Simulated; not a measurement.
# H8Cs4, r2SCAN: a self-consistent calculation at fixed positions

Program: an electronic-structure code (development build), plane waves with its own PAW datasets. The cell is a known structure type with other elements put in, at an estimated volume. It was generated, and needn't be a real material.

## Input

Lengths are in Å, energies in eV and positions fractional. Keys for the starting density, mixing and convergence are left out.

```yaml
crystal:
  lattice:
    - [7.277692, 0.0, 0.0]
    - [0.0, 4.466051, 0.0]
    - [0.0, 0.0, 8.419921]
  atoms:
    - { symbol: H, position: [0.043, 0.25, 0.174] }
    - { symbol: H, position: [0.457, 0.75, 0.674] }
    - { symbol: H, position: [0.543, 0.25, 0.326] }
    - { symbol: H, position: [0.957, 0.75, 0.826] }
    - { symbol: Cs, position: [0.26029, 0.25, 0.88863] }
    - { symbol: Cs, position: [0.23971, 0.75, 0.38863] }
    - { symbol: Cs, position: [0.76029, 0.25, 0.61137] }
    - { symbol: Cs, position: [0.73971, 0.75, 0.11137] }
    - { symbol: H, position: [0.646, 0.25, 0.9135] }
    - { symbol: H, position: [0.854, 0.75, 0.4135] }
    - { symbol: H, position: [0.146, 0.25, 0.5865] }
    - { symbol: H, position: [0.354, 0.75, 0.0865] }
kpoints:
  mp_grid: { grid: [3, 4, 2], shift: [0.0, 0.5, 0.5] }
magnetization:
  spin_polarized: false
scf:
  occupations: { method: methfessel_paxton, width: 0.022 }
  lower_state_search: "off"
hamiltonian:
  pseudopotentials: { kind: paw }
  xc: r2scan
basis:
  ecutwfc: 500
```

## Result

- Free energy: -22862.4792 eV per cell, -1905.2066 eV per atom (its zero depends on the PAW datasets)
- Energy extrapolated to zero smearing: -22862.4796 eV per cell
- Valence electrons: 44
- k-points at the start of the run: 4
- Spin: not polarised

Electrons near each atom are the smooth valence density's integral over a sphere (radii in Å: H 0.66, Cs 1.40). The spheres may overlap, only waves up to 11 Å⁻¹ are summed, and the values aren't ionic charges.

| Atom | Electrons |
|---|---|
| H 1 | 0.53 |
| H 2 | 0.53 |
| H 3 | 0.53 |
| H 4 | 0.53 |
| Cs 5 | 6.67 |
| Cs 6 | 6.67 |
| Cs 7 | 6.67 |
| Cs 8 | 6.67 |
| H 9 | 0.55 |
| H 10 | 0.55 |
| H 11 | 0.55 |
| H 12 | 0.55 |

Long-wave Fourier components of the smooth valence density, as its integral over the cell times exp(-iG·r), in electrons:

| h k l | d, Å | Re | Im |
|---|---|---|---|
| 1 0 1 | 5.506 | -1.55 | 0.00 |
| 1 0 -1 | 5.506 | -1.55 | 0.00 |
| 0 0 2 | 4.210 | 2.92 | 0.00 |
| 0 1 1 | 3.945 | 10.5 | 0.00 |
| 0 1 -1 | 3.945 | -10.5 | 0.00 |
| 1 0 2 | 3.644 | 13.2 | 0.00 |
| 1 0 -2 | 3.644 | -13.2 | 0.00 |
| 2 0 0 | 3.639 | -14.4 | 0.00 |
| 1 1 1 | 3.469 | -9.96 | 0.00 |
| 1 1 -1 | 3.469 | -9.96 | 0.00 |
| 1 -1 1 | 3.469 | 9.96 | 0.00 |
| 1 -1 -1 | 3.469 | 9.96 | 0.00 |
| 2 0 1 | 3.340 | -1.02 | 0.00 |
| 2 0 -1 | 3.340 | 1.02 | 0.00 |

This state isn't known to be the ground state.
